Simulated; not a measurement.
# N8, PBE: a self-consistent calculation at fixed positions

Program: an electronic-structure code (development build), plane waves with its own PAW datasets. The cell is strained, with displaced atoms. It was generated, and needn't be a real material.

## Input

Lengths are in Å, energies in eV and positions fractional. Keys for the starting density, mixing and convergence are left out.

```yaml
crystal:
  lattice:
    - [5.63952077, -0.00271118, 0.00333707]
    - [-0.00271118, 5.63645362, 0.00044381]
    - [0.00333707, 0.00044381, 5.63329188]
  atoms:
    - { symbol: "N", position: [0.05710743, 0.05782814, 0.05796332] }
    - { symbol: "N", position: [0.44100718, 0.95154478, 0.54608136] }
    - { symbol: "N", position: [0.54474416, 0.44648453, 0.94923056] }
    - { symbol: "N", position: [0.94397751, 0.56508591, 0.43875136] }
    - { symbol: "N", position: [0.94149834, 0.93568096, 0.94842892] }
    - { symbol: "N", position: [0.55551199, 0.05478967, 0.45282247] }
    - { symbol: "N", position: [0.44998649, 0.53999936, 0.05242113] }
    - { symbol: "N", position: [0.05876585, 0.43216614, 0.56245167] }
kpoints:
  mp_grid: { grid: [3, 3, 3], shift: [0.0, 0.5, 0.5] }
magnetization:
  spin_polarized: false
scf:
  occupations: { method: fermi_dirac }
  lower_state_search: "off"
hamiltonian:
  pseudopotentials: { kind: paw }
  xc: pbe
basis:
  ecutwfc: 420
```

## Result

- Free energy: -3068.3455 eV per cell, -383.5432 eV per atom (its zero depends on the PAW datasets)
- Energy extrapolated to zero smearing: -3068.3455 eV per cell
- Valence electrons: 40
- k-points at the start of the run: 14
- Spin: not polarised

Electrons near each atom are the smooth valence density's integral over a sphere (radii in Å: N 1.02). The spheres may overlap, only waves up to 11 Å⁻¹ are summed, and the values aren't ionic charges.

| Atom | Electrons |
|---|---|
| N 1 | 5.41 |
| N 2 | 5.87 |
| N 3 | 6.16 |
| N 4 | 5.12 |
| N 5 | 5.41 |
| N 6 | 5.87 |
| N 7 | 6.16 |
| N 8 | 5.12 |

Long-wave Fourier components of the smooth valence density, as its integral over the cell times exp(-iG·r), in electrons:

| h k l | d, Å | Re | Im |
|---|---|---|---|
| 1 0 0 | 5.639 | -0.26 | -0.26 |
| 0 1 0 | 5.636 | 0.03 | -0.43 |
| 0 0 1 | 5.633 | 0.07 | -0.21 |
| 1 -1 0 | 3.989 | 0.92 | -0.44 |
| 1 0 1 | 3.988 | 0.17 | 0.00 |
| 0 1 1 | 3.985 | -0.66 | -0.06 |
| 1 1 0 | 3.985 | -0.20 | 0.65 |
| 0 1 -1 | 3.984 | -1.11 | 0.15 |
| 1 0 -1 | 3.983 | -0.12 | 0.14 |
| 1 -1 1 | 3.256 | 22.6 | -0.27 |
| 1 1 1 | 3.255 | 22.5 | 0.31 |
| 1 -1 -1 | 3.254 | 23.3 | 0.04 |
| 1 1 -1 | 3.252 | 22.7 | 0.69 |
| 2 0 0 | 2.820 | 18.7 | 0.23 |

This state isn't known to be the ground state.
